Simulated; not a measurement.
# CB2O5Cu, ωPBEh: a self-consistent calculation at fixed positions

Program: an electronic-structure code (development build), plane waves with its own PAW datasets. The cell is a known structure type with other elements put in, at an estimated volume. It was generated, and needn't be a real material.

## Input

Lengths are in Å, energies in eV and positions fractional. Keys for the starting density, mixing and convergence are left out.

```yaml
crystal:
  lattice:
    - [2.858238, 4.039437, 0.0]
    - [2.858238, -4.039437, 0.0]
    - [0.374396, 0.0, -3.480324]
  atoms:
    - { symbol: C, position: [0.0, 0.0, 0.0] }
    - { symbol: B, position: [0.4879, 0.8705, 0.6] }
    - { symbol: B, position: [0.1295, 0.5121, 0.4] }
    - { symbol: O, position: [0.238, 0.762, 0.5] }
    - { symbol: O, position: [0.5411, 0.0853, 0.757] }
    - { symbol: O, position: [0.9147, 0.4589, 0.243] }
    - { symbol: O, position: [0.6666, 0.7608, 0.535] }
    - { symbol: O, position: [0.2392, 0.3334, 0.465] }
    - { symbol: Cu, position: [0.5898, 0.4102, 0.5] }
kpoints:
  mp_grid: { grid: [3, 3, 3], shift: [0, 0, 0] }
magnetization:
  spin_polarized: false
scf:
  occupations: { method: fermi_dirac, width: 0.017 }
hamiltonian:
  pseudopotentials: { kind: paw }
  xc: wpbeh
basis:
  ecutwfc: 420
```

## Result

The hybrid ran on the mesh above. Its free energy and density were then corrected to a 4×4×5 mesh, by adding the change that a PBE run showed between the two meshes.

- Free energy: -10010.6789 eV per cell, -1112.2977 eV per atom (its zero depends on the PAW datasets)
- Valence electrons: 59
- k-points at the start of the run: 10
- Spin: not polarised

Electrons near each atom are the smooth valence density's integral over a sphere (radii in Å: C 1.06, B 1.15, O 0.95, Cu 1.40). The spheres may overlap, only waves up to 11 Å⁻¹ are summed, and the values aren't ionic charges.

| Atom | Electrons |
|---|---|
| C 1 | 2.67 |
| B 2 | 7.87 |
| B 3 | 7.87 |
| O 4 | 6.32 |
| O 5 | 6.14 |
| O 6 | 6.14 |
| O 7 | 6.15 |
| O 8 | 6.15 |
| Cu 9 | 21.40 |

Long-wave Fourier components of the smooth valence density, as its integral over the cell times exp(-iG·r), in electrons:

| h k l | d, Å | Re | Im |
|---|---|---|---|
| 0 1 0 | 4.649 | -14.2 | -5.39 |
| 1 0 0 | 4.649 | -14.2 | 5.39 |
| 1 -1 0 | 4.039 | 0.33 | -10.0 |
| 0 0 1 | 3.480 | -29.3 | 0.00 |
| 0 1 1 | 2.911 | 14.6 | 11.4 |
| 1 0 1 | 2.911 | 14.6 | -11.4 |
| 1 1 0 | 2.842 | 4.78 | 0.00 |
| 0 1 -1 | 2.676 | 16.0 | -7.58 |
| 1 0 -1 | 2.676 | 16.0 | 7.58 |
| 1 -1 1 | 2.637 | -5.87 | 7.06 |
| 1 -1 -1 | 2.637 | -5.87 | 7.06 |
| 1 -2 0 | 2.434 | 2.82 | 12.9 |
| 2 -1 0 | 2.434 | 2.82 | 12.9 |
| 1 1 1 | 2.326 | -12.0 | 0.00 |

This state isn't known to be the ground state.
